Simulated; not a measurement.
# Rh3Sc, HSE06: a self-consistent calculation at fixed positions

Program: an electronic-structure code (development build), plane waves with its own PAW datasets. The cell is a crystal's, with a point defect. It was generated, and needn't be a real material.

## Input

Lengths are in Å, energies in eV and positions fractional. Keys for the starting density, mixing and convergence are left out.

```yaml
crystal:
  lattice:
    - [4.004405, 0.072656, 0.021489]
    - [0.072656, 3.971711, 0.04245]
    - [0.021489, 0.04245, 3.962645]
  atoms:
    - { symbol: Rh, position: [0.991803, 0.530986, 0.488275] }
    - { symbol: Sc, position: [0.506463, 0.011246, 0.466674] }
    - { symbol: Rh, position: [0.492764, 0.458617, 0.98985] }
    - { symbol: Rh, position: [0.988374, 0.984248, 0.003422] }
kpoints:
  mp_grid: { grid: [3, 3, 3], shift: [0, 0, 0] }
magnetization:
  spin_polarized: false
scf:
  occupations: { method: fermi_dirac, width: 0.0254 }
hamiltonian:
  pseudopotentials: { kind: paw }
  xc: hse06
basis:
  ecutwfc: 420
```

## Result

The hybrid ran on the mesh above. Its free energy and density were then corrected to a 5×5×5 mesh, by adding the change that a PBE run showed between the two meshes.

- Free energy: -21352.5367 eV per cell, -5338.1342 eV per atom (its zero depends on the PAW datasets)
- Valence electrons: 62
- k-points at the start of the run: 14
- Spin: not polarised

Electrons near each atom are the smooth valence density's integral over a sphere (radii in Å: Rh 1.40, Sc 1.40). The spheres may overlap, only waves up to 11 Å⁻¹ are summed, and the values aren't ionic charges.

| Atom | Electrons |
|---|---|
| Rh 1 | 16.31 |
| Sc 2 | 9.71 |
| Rh 3 | 16.32 |
| Rh 4 | 16.33 |

Long-wave Fourier components of the smooth valence density, as the integral over the cell of the density times exp(-iG·r), in electrons:

| h k l | d, Å | Re | Im |
|---|---|---|---|
| 1 0 0 | 4.002 | 5.23 | 1.36 |
| 0 1 0 | 3.969 | -4.65 | -0.11 |
| 0 0 1 | 3.962 | 5.43 | -2.03 |
| 1 1 0 | 2.871 | 3.81 | 7.06 |
| 0 1 1 | 2.834 | 4.74 | -4.54 |
| 1 0 1 | 2.830 | -4.22 | -0.86 |
| 1 0 -1 | 2.801 | -4.46 | -0.12 |
| 0 1 -1 | 2.775 | 4.17 | -1.79 |
| 1 -1 0 | 2.768 | 4.25 | -5.01 |
| 1 1 1 | 2.350 | 29.2 | 4.16 |
| 1 1 -1 | 2.300 | 28.2 | 0.26 |
| 1 -1 -1 | 2.277 | 28.2 | -1.70 |
| 1 -1 1 | 2.261 | 27.8 | 2.03 |
| 2 0 0 | 2.001 | 23.9 | 1.94 |

This state isn't known to be the ground state.
